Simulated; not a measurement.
# CsClO3, HSE06: a self-consistent calculation at fixed positions

Program: an electronic-structure code (development build), plane waves with its own PAW datasets. The cell is strained, with displaced atoms. It was generated, and needn't be a real material.

## Input

Lengths are in Å, energies in eV and positions fractional. Keys for the starting density, mixing and convergence are left out.

```yaml
crystal:
  lattice:
    - [3.176271, 1.771823, 2.597834]
    - [-3.235317, 1.856049, 2.609997]
    - [0.043419, -3.650392, 2.619094]
  atoms:
    - { symbol: Cs, position: [0.994445, 0.994953, 0.009113] }
    - { symbol: Cl, position: [0.4699, 0.467928, 0.477807] }
    - { symbol: O, position: [0.5221, 0.163084, 0.532991] }
    - { symbol: O, position: [0.516917, 0.522709, 0.143124] }
    - { symbol: O, position: [0.146437, 0.522399, 0.519596] }
kpoints:
  mp_grid: { grid: [2, 2, 2], shift: [0, 0, 0] }
magnetization:
  spin_polarized: false
scf:
  occupations: { method: fermi_dirac }
hamiltonian:
  pseudopotentials: { kind: paw }
  xc: hse06
basis:
  ecutwfc: 420
```

## Result

The hybrid ran on the mesh above. Its free energy and density were then corrected to a 4×4×4 mesh, by adding the change that a PBE run showed between the two meshes.

- Free energy: -8453.0808 eV per cell, -1690.6162 eV per atom (its zero depends on the PAW datasets)
- Valence electrons: 34
- k-points at the start of the run: 8
- Spin: not polarised

Electrons near each atom are the smooth valence density's integral over a sphere (radii in Å: Cs 1.40, Cl 1.28, O 0.95). The spheres may overlap, only waves up to 11 Å⁻¹ are summed, and the values aren't ionic charges.

| Atom | Electrons |
|---|---|
| Cs 1 | 6.71 |
| Cl 2 | 9.16 |
| O 3 | 6.01 |
| O 4 | 5.85 |
| O 5 | 5.94 |

Long-wave Fourier components of the smooth valence density, as its integral over the cell times exp(-iG·r), in electrons:

| h k l | d, Å | Re | Im |
|---|---|---|---|
| 0 1 0 | 4.552 | -7.14 | -3.78 |
| 0 0 1 | 4.492 | -6.50 | -3.36 |
| 1 0 0 | 4.468 | -6.65 | -3.59 |
| 1 0 1 | 3.206 | 6.16 | 7.31 |
| 1 -1 0 | 3.205 | 5.16 | -0.19 |
| 0 1 -1 | 3.203 | 4.82 | 0.60 |
| 0 1 1 | 3.191 | 7.16 | 8.10 |
| 1 1 0 | 3.173 | 6.84 | 8.51 |
| 1 0 -1 | 3.131 | 4.66 | 0.78 |
| 1 -1 1 | 2.633 | 8.00 | -4.12 |
| 1 1 1 | 2.609 | 3.92 | -12.4 |
| 1 -1 -1 | 2.585 | 7.01 | 4.76 |
| 1 1 -1 | 2.574 | 7.50 | -4.34 |
| 0 2 0 | 2.276 | 8.12 | -4.51 |

This state isn't known to be the ground state.
